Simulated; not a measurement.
# K2OsCl6, a composed functional: a self-consistent calculation at fixed positions

Program: an electronic-structure code (development build), plane waves with its own PAW datasets. The cell is a slab in vacuum. It was generated, and needn't be a real material.

## Input

Lengths are in Å, energies in eV and positions fractional. Keys for the starting density, mixing and convergence are left out.

```yaml
crystal:
  lattice:
    - [9.337694, 0.0, 0.0]
    - [-0.266765, -6.998058, 0.0]
    - [0.0, 0.0, 19.00287641]
  atoms:
    - { symbol: K, position: [0.375619, 0.625392, 0.45102286] }
    - { symbol: K, position: [0.870042, 0.616746, 0.4473007] }
    - { symbol: Os, position: [0.106976, 0.104824, 0.45067596] }
    - { symbol: Cl, position: [0.353984, 0.096426, 0.45961367] }
    - { symbol: Cl, position: [0.127607, 0.334743, 0.5526993] }
    - { symbol: Cl, position: [0.869283, 0.119315, 0.4641838] }
    - { symbol: Cl, position: [0.633431, 0.379472, 0.54353939] }
    - { symbol: Cl, position: [0.653037, 0.849914, 0.55214078] }
    - { symbol: Cl, position: [0.125876, 0.863788, 0.55002237] }
kpoints:
  mp_grid: { grid: [2, 3, 1], shift: [0.5, 0.0, 0.0] }
magnetization:
  spin_polarized: false
scf:
  occupations: { method: fermi_dirac, width: 0.0378 }
  lower_state_search: "off"
hamiltonian:
  pseudopotentials: { kind: paw }
  xc: { exchange: { rpw86: 0.85, slater: 0.15 }, correlation: pbesol }
efield:
  axis: 3
  dipole_correction: true
basis:
  ecutwfc: 420
```

## Result

- Free energy: -21032.7001 eV per cell, -2336.9667 eV per atom (its zero depends on the PAW datasets)
- Energy extrapolated to zero smearing: -21032.6502 eV per cell
- Valence electrons: 76
- k-points at the start of the run: 3
- Spin: not polarised

Electrons near each atom are the smooth valence density's integral over a sphere (radii in Å: K 1.40, Os 1.40, Cl 1.28). The spheres may overlap, only waves up to 11 Å⁻¹ are summed, and the values aren't ionic charges.

| Atom | Electrons |
|---|---|
| K 1 | 7.77 |
| K 2 | 7.78 |
| Os 3 | 14.58 |
| Cl 4 | 6.20 |
| Cl 5 | 6.05 |
| Cl 6 | 6.21 |
| Cl 7 | 6.00 |
| Cl 8 | 5.99 |
| Cl 9 | 6.06 |

Long-wave Fourier components of the smooth valence density, as the integral over the cell of the density times exp(-iG·r), in electrons:

| h k l | d, Å | Re | Im |
|---|---|---|---|
| 0 0 1 | 19.003 | -71.4 | -4.74 |
| 0 0 2 | 9.501 | 58.5 | 8.83 |
| 1 0 0 | 9.331 | 12.7 | -8.37 |
| 1 0 1 | 8.376 | -14.8 | 4.76 |
| 1 0 -1 | 8.376 | -8.85 | 10.9 |
| 0 1 0 | 6.998 | 9.94 | -5.91 |
| 1 0 2 | 6.657 | 15.0 | -0.72 |
| 1 0 -2 | 6.657 | 4.08 | -11.9 |
| 0 1 1 | 6.567 | -10.8 | 3.55 |
| 0 1 -1 | 6.567 | -7.94 | 7.80 |
| 0 0 3 | 6.334 | -40.5 | -11.8 |
| 1 -1 0 | 5.704 | 15.8 | -0.82 |
| 0 1 2 | 5.635 | 10.4 | -1.15 |
| 0 1 -2 | 5.635 | 5.30 | -8.93 |

This state isn't known to be the ground state.
